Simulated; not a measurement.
# Au2Pb4, r2SCAN0: a self-consistent calculation at fixed positions

Program: an electronic-structure code (development build), plane waves with its own PAW datasets. The cell is strained, with displaced atoms. It was generated, and needn't be a real material.

## Input

Lengths are in Å, energies in eV and positions fractional. Keys for the starting density, mixing and convergence are left out.

```yaml
crystal:
  lattice:
    - [0.001316, -0.007225, 5.632744]
    - [3.647598, -3.644137, 2.821904]
    - [3.659554, 3.657409, -2.820199]
  atoms:
    - { symbol: Au, position: [0.216269, 0.052282, 0.990755] }
    - { symbol: Au, position: [0.765463, 0.019398, 0.043879] }
    - { symbol: Pb, position: [0.664701, 0.493836, 0.840607] }
    - { symbol: Pb, position: [0.218519, 0.149334, 0.518742] }
    - { symbol: Pb, position: [0.325537, 0.494121, 0.121998] }
    - { symbol: Pb, position: [0.906577, 0.793588, 0.5135] }
kpoints:
  mp_grid: { grid: [3, 2, 2], shift: [0, 0, 0] }
magnetization:
  spin_polarized: false
scf:
  occupations: { method: cold, width: 0.0712 }
hamiltonian:
  pseudopotentials: { kind: paw }
  xc: r2scan0
basis:
  ecutwfc: 500
```

## Result

The hybrid ran on the mesh above. Its free energy and density were then corrected to a 4×4×4 mesh, by adding the change that an r2SCAN run showed between the two meshes.

- Free energy: -73994.1046 eV per cell, -12332.3508 eV per atom (its zero depends on the PAW datasets)
- Valence electrons: 94
- k-points at the start of the run: 8
- Spin: not polarised

Electrons near each atom are the smooth valence density's integral over a sphere (radii in Å: Au 1.40, Pb 1.40). The spheres may overlap, only waves up to 11 Å⁻¹ are summed, and the values aren't ionic charges.

| Atom | Electrons |
|---|---|
| Au 1 | 17.96 |
| Au 2 | 17.95 |
| Pb 3 | 12.03 |
| Pb 4 | 12.01 |
| Pb 5 | 12.05 |
| Pb 6 | 11.98 |

Long-wave Fourier components of the smooth valence density, as its integral over the cell times exp(-iG·r), in electrons:

| h k l | d, Å | Re | Im |
|---|---|---|---|
| 0 0 1 | 5.172 | 23.3 | 0.42 |
| 0 1 0 | 5.153 | 18.5 | -6.21 |
| 1 1 -1 | 4.464 | -1.11 | -0.53 |
| 1 1 0 | 4.462 | 1.38 | 2.60 |
| 1 0 -1 | 4.460 | -3.98 | 2.63 |
| 1 0 0 | 4.453 | 5.26 | -4.38 |
| 0 1 1 | 3.654 | 7.00 | -11.3 |
| 0 1 -1 | 3.647 | 7.04 | -4.38 |
| 1 0 -2 | 2.830 | 17.3 | -5.33 |
| 1 1 -2 | 2.829 | -26.1 | 1.97 |
| 1 1 1 | 2.828 | 25.1 | -1.02 |
| 1 2 0 | 2.825 | -21.8 | 0.23 |
| 1 0 1 | 2.824 | -13.3 | 1.23 |
| 1 2 -1 | 2.824 | 14.4 | 2.23 |

This state isn't known to be the ground state.
